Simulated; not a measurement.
# Cr4Si2O8, PBEsol: a self-consistent calculation at fixed positions

Program: an electronic-structure code (development build), plane waves with its own PAW datasets. The cell matches entry 9006641 of the Crystallography Open Database, at 0.994 times its volume per atom.

## Input

Lengths are in Å, energies in eV and positions fractional. Keys for the starting density, mixing and convergence are left out.

```yaml
crystal:
  lattice:
    - [0.0, 5.57080986, 4.78233568]
    - [2.84430475, 0.0, 4.78233568]
    - [2.84430475, 5.57080986, 0.0]
  atoms:
    - { symbol: Cr, position: [0.48148, 0.48148, 0.76852] }
    - { symbol: Cr, position: [0.76852, 0.76852, 0.48148] }
    - { symbol: Cr, position: [0.51852, 0.51852, 0.23148] }
    - { symbol: Cr, position: [0.23148, 0.23148, 0.51852] }
    - { symbol: Si, position: [0.125, 0.125, 0.125] }
    - { symbol: Si, position: [0.875, 0.875, 0.875] }
    - { symbol: O, position: [0.3222, 0.1386, 0.7746] }
    - { symbol: O, position: [0.1386, 0.3222, 0.2646] }
    - { symbol: O, position: [0.2646, 0.7746, 0.1386] }
    - { symbol: O, position: [0.7746, 0.2646, 0.3222] }
    - { symbol: O, position: [0.6778, 0.8614, 0.2254] }
    - { symbol: O, position: [0.8614, 0.6778, 0.7354] }
    - { symbol: O, position: [0.7354, 0.2254, 0.8614] }
    - { symbol: O, position: [0.2254, 0.7354, 0.6778] }
kpoints:
  mp_grid: { grid: [4, 4, 4], shift: [0.5, 0.5, 0.0] }
magnetization:
  spin_polarized: false
scf:
  occupations: { method: cold, width: 0.0227 }
  lower_state_search: "off"
hamiltonian:
  pseudopotentials: { kind: paw }
  xc: pbesol
basis:
  ecutwfc: 420
```

## Result

- Free energy: -19126.3935 eV per cell, -1366.1710 eV per atom (its zero depends on the PAW datasets)
- Energy extrapolated to zero smearing: -19126.3938 eV per cell
- Valence electrons: 112
- k-points at the start of the run: 15
- Spin: not polarised

Electrons near each atom are the smooth valence density's integral over a sphere (radii in Å: Cr 1.40, Si 1.40, O 0.95). The spheres may overlap, only waves up to 11 Å⁻¹ are summed, and the values aren't ionic charges.

| Atom | Electrons |
|---|---|
| Cr 1 | 13.47 |
| Cr 2 | 13.47 |
| Cr 3 | 13.47 |
| Cr 4 | 13.47 |
| Si 5 | 7.20 |
| Si 6 | 7.20 |
| O 7 | 5.81 |
| O 8 | 5.81 |
| O 9 | 5.81 |
| O 10 | 5.81 |
| O 11 | 5.81 |
| O 12 | 5.81 |
| O 13 | 5.81 |
| O 14 | 5.81 |

Long-wave Fourier components of the smooth valence density, as its integral over the cell times exp(-iG·r), in electrons:

| h k l | d, Å | Re | Im |
|---|---|---|---|
| 0 1 0 | 4.477 | -14.3 | 0.00 |
| 1 0 0 | 4.477 | -14.3 | 0.00 |
| 0 0 1 | 4.477 | -14.3 | 0.00 |
| 1 1 1 | 4.477 | 14.3 | 0.00 |
| 2 1 1 | 3.629 | 0.85 | 0.00 |
| 0 1 -1 | 3.629 | -0.85 | 0.00 |
| 1 0 2 | 2.957 | 0.60 | 0.00 |
| 1 -1 1 | 2.957 | -0.60 | 0.00 |
| 2 0 1 | 2.957 | 0.60 | 0.00 |
| 2 1 2 | 2.957 | 0.60 | 0.00 |
| 2 0 2 | 2.785 | -25.5 | 0.00 |
| 1 2 0 | 2.698 | -27.5 | 0.00 |
| 2 1 0 | 2.698 | -27.5 | 0.00 |
| 2 2 1 | 2.698 | -27.5 | 0.00 |

This state isn't known to be the ground state.
